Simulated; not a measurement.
# YVF3, a composed functional: a self-consistent calculation at fixed positions

Program: an electronic-structure code (development build), plane waves with its own PAW datasets. The cell is a known structure type with other elements put in, at an estimated volume. It was generated, and needn't be a real material.

## Input

Lengths are in Å, energies in eV and positions fractional. Keys for the starting density, mixing and convergence are left out.

```yaml
crystal:
  lattice:
    - [3.88490036, 0.0, 0.0]
    - [0.0, 3.88490036, 0.0]
    - [0.0, 0.0, 4.74966652]
  atoms:
    - { symbol: "Y", position: [0.0, 0.0, 0.0] }
    - { symbol: V, position: [0.5, 0.5, 0.5677], spin: 2.0 }
    - { symbol: F, position: [0.5, 0.5, 0.2087] }
    - { symbol: F, position: [0.5, 0.0, 0.6919] }
    - { symbol: F, position: [0.0, 0.5, 0.6919] }
kpoints:
  mp_grid: { grid: [3, 3, 2], shift: [0, 0, 0] }
magnetization:
  spin_polarized: true
scf:
  occupations: { method: fermi_dirac }
hamiltonian:
  pseudopotentials: { kind: paw }
  xc:
    exchange: pbe
    correlation: pbe
    exx: { coeff: 0.248, omega: 0.305 }
basis:
  ecutwfc: 420
```

## Result

The hybrid ran on the mesh above. Its free energy and density were then corrected to a 5×5×4 mesh, by adding the change that a PBE run showed between the two meshes.

- Free energy: -9188.3236 eV per cell, -1837.6647 eV per atom (its zero depends on the PAW datasets)
- Valence electrons: 45
- k-points at the start of the run: 6
- Spin: collinear
- Total spin moment of the cell: about 4.9 μB

Electrons near each atom are the smooth valence density's integral over a sphere (radii in Å: Y 1.40, V 1.40, F 0.96). The spheres may overlap, only waves up to 11 Å⁻¹ are summed, and the values aren't ionic charges. The spin moments are the program's own, from other spheres that don't overlap.

| Atom | Electrons | Spin moment, μB |
|---|---|---|
| Y 1 | 8.81 | 0.41 |
| V 2 | 13.18 | 1.90 |
| F 3 | 6.84 | 0.09 |
| F 4 | 6.82 | 0.08 |
| F 5 | 6.82 | 0.08 |

Long-wave Fourier components of the smooth valence density, as its integral over the cell times exp(-iG·r), in electrons:

| h k l | d, Å | Re | Im |
|---|---|---|---|
| 0 0 1 | 4.750 | -4.90 | 9.99 |
| 0 1 0 | 3.885 | -9.09 | 0.00 |
| 1 0 0 | 3.885 | -9.09 | 0.00 |
| 0 1 1 | 3.007 | 11.5 | 1.83 |
| 0 1 -1 | 3.007 | 11.5 | -1.83 |
| 1 0 1 | 3.007 | 11.5 | 1.83 |
| 1 0 -1 | 3.007 | 11.5 | -1.83 |
| 1 1 0 | 2.747 | 7.48 | 0.00 |
| 1 -1 0 | 2.747 | 7.48 | 0.00 |
| 1 1 1 | 2.378 | 2.00 | -10.5 |
| 1 1 -1 | 2.378 | 2.00 | 10.5 |
| 1 -1 1 | 2.378 | 2.00 | -10.5 |
| 1 -1 -1 | 2.378 | 2.00 | 10.5 |
| 0 0 2 | 2.375 | -2.63 | -13.8 |

This state isn't known to be the ground state.
